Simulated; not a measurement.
# Na2O2C2N2S, a composed functional: a self-consistent calculation at fixed positions

Program: an electronic-structure code (development build), plane waves with its own PAW datasets. The cell is a crystal's, with a point defect. It was generated, and needn't be a real material.

## Input

Lengths are in Å, energies in eV and positions fractional. Keys for the starting density, mixing and convergence are left out.

```yaml
crystal:
  lattice:
    - [2.578505, -5.414491, -3.369365]
    - [-0.090293, 2.014308, -3.288509]
    - [4.414303, 3.564924, 0.109089]
  atoms:
    - { symbol: Na, position: [0.270205, 0.280865, 0.510202] }
    - { symbol: Na, position: [0.745308, 0.757579, 0.490783] }
    - { symbol: O, position: [0.466917, 0.618627, 0.777912] }
    - { symbol: O, position: [0.975948, 0.12026, 0.770706] }
    - { symbol: C, position: [0.498767, 0.453584, 0.987598] }
    - { symbol: C, position: [0.006723, 0.990149, 0.979036] }
    - { symbol: "N", position: [0.035543, 0.870898, 0.231809] }
    - { symbol: "N", position: [0.540873, 0.395815, 0.21531] }
    - { symbol: S, position: [0.821056, 0.596822, 0.029413] }
kpoints:
  mp_grid: { grid: [3, 5, 4], shift: [0.0, 0.5, 0.0] }
magnetization:
  spin_polarized: false
scf:
  occupations: { method: gaussian, width: 0.0344 }
  lower_state_search: "off"
hamiltonian:
  pseudopotentials: { kind: paw }
  xc:
    exchange: { pbe: { weight: 1.0, kappa: 0.891, mu: 0.2659 } }
    correlation: lda
total_charge: -2
basis:
  ecutwfc: 420
```

## Result

- Free energy: -6385.9670 eV per cell, -709.5519 eV per atom (its zero depends on the PAW datasets)
- Energy extrapolated to zero smearing: -6385.9661 eV per cell
- Valence electrons: 56
- k-points at the start of the run: 31
- Spin: not polarised

Electrons near each atom are the smooth valence density's integral over a sphere (radii in Å: Na 1.40, O 0.95, C 1.06, N 1.02, S 1.32). The spheres may overlap, only waves up to 11 Å⁻¹ are summed, and the values aren't ionic charges.

| Atom | Electrons |
|---|---|
| Na 1 | 8.28 |
| Na 2 | 8.26 |
| O 3 | 6.19 |
| O 4 | 6.26 |
| C 5 | 5.94 |
| C 6 | 5.79 |
| N 7 | 5.15 |
| N 8 | 5.38 |
| S 9 | 5.77 |

Long-wave Fourier components of the smooth valence density, as its integral over the cell times exp(-iG·r), in electrons:

| h k l | d, Å | Re | Im |
|---|---|---|---|
| 1 0 0 | 6.708 | 1.13 | 4.49 |
| 0 0 1 | 5.291 | -1.38 | 1.57 |
| 1 0 -1 | 4.689 | 0.38 | 4.21 |
| 1 0 1 | 3.768 | 3.78 | 3.07 |
| 0 1 0 | 3.680 | -4.41 | 2.01 |
| 0 1 1 | 3.563 | -0.55 | 2.08 |
| 2 0 0 | 3.354 | 4.61 | 3.56 |
| 1 1 0 | 3.318 | 2.85 | -0.17 |
| 1 -1 -1 | 3.266 | 6.85 | -6.62 |
| 2 0 -1 | 3.168 | 24.4 | -2.12 |
| 1 -1 0 | 3.142 | 27.9 | -1.43 |
| 1 1 1 | 3.039 | 24.4 | -0.85 |
| 1 0 -2 | 2.671 | 0.07 | 1.68 |
| 0 1 -1 | 2.669 | -2.59 | 0.07 |

This state isn't known to be the ground state.
